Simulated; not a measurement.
# Ag2S4Fe2, a composed functional: a self-consistent calculation at fixed positions

Program: an electronic-structure code (development build), plane waves with its own PAW datasets. The cell matches entry 1509337 of the Crystallography Open Database, at 1.013 times its volume per atom.

## Input

Lengths are in Å, energies in eV and positions fractional. Keys for the starting density, mixing and convergence are left out.

```yaml
crystal:
  lattice:
    - [0.0, 5.684035, 0.0]
    - [5.684035, 0.0, 0.0]
    - [2.842017, 2.842017, -5.171869]
  atoms:
    - { symbol: Ag, position: [0.0, 0.0, 0.0] }
    - { symbol: Ag, position: [0.75, 0.25, 0.5] }
    - { symbol: S, position: [0.375, 0.415, 0.75] }
    - { symbol: S, position: [0.585, 0.125, 0.25] }
    - { symbol: S, position: [0.875, 0.835, 0.75] }
    - { symbol: S, position: [0.165, 0.625, 0.25] }
    - { symbol: Fe, position: [0.5, 0.5, 0.0] }
    - { symbol: Fe, position: [0.25, 0.75, 0.5] }
kpoints:
  mp_grid: { grid: [4, 4, 4], shift: [0.0, 0.0, 0.5] }
magnetization:
  spin_polarized: false
scf:
  occupations: { method: cold, width: 0.2091 }
  lower_state_search: "off"
hamiltonian:
  pseudopotentials: { kind: paw }
  xc: { exchange: r2scan, correlation: pbe }
basis:
  ecutwfc: 500
```

## Result

- Free energy: -27801.3395 eV per cell, -3475.1674 eV per atom (its zero depends on the PAW datasets)
- Energy extrapolated to zero smearing: -27801.3338 eV per cell
- Valence electrons: 94
- k-points at the start of the run: 11
- Spin: not polarised

Electrons near each atom are the smooth valence density's integral over a sphere (radii in Å: Ag 1.40, S 1.32, Fe 1.40). The spheres may overlap, only waves up to 11 Å⁻¹ are summed, and the values aren't ionic charges.

| Atom | Electrons |
|---|---|
| Ag 1 | 18.03 |
| Ag 2 | 18.03 |
| S 3 | 5.43 |
| S 4 | 5.43 |
| S 5 | 5.43 |
| S 6 | 5.43 |
| Fe 7 | 15.74 |
| Fe 8 | 15.74 |

Long-wave Fourier components of the smooth valence density, as its integral over the cell times exp(-iG·r), in electrons:

| h k l | d, Å | Re | Im |
|---|---|---|---|
| 0 1 0 | 4.981 | 0.69 | -0.69 |
| 0 1 1 | 4.981 | 0.69 | 0.69 |
| 1 0 0 | 4.981 | 0.69 | 0.69 |
| 1 0 1 | 4.981 | 0.69 | -0.69 |
| 1 1 2 | 3.174 | 49.7 | -11.1 |
| 1 1 0 | 3.174 | 49.7 | 11.1 |
| 1 -1 1 | 3.174 | 49.7 | 11.1 |
| 1 -1 -1 | 3.174 | 49.7 | -11.1 |
| 0 1 2 | 2.948 | 2.17 | -2.17 |
| 1 0 -1 | 2.948 | 2.17 | -2.17 |
| 0 1 -1 | 2.948 | 2.17 | 2.17 |
| 1 0 2 | 2.948 | 2.17 | 2.17 |
| 0 2 1 | 2.842 | 37.6 | 0.00 |
| 2 0 1 | 2.842 | 37.6 | 0.00 |

This state isn't known to be the ground state.
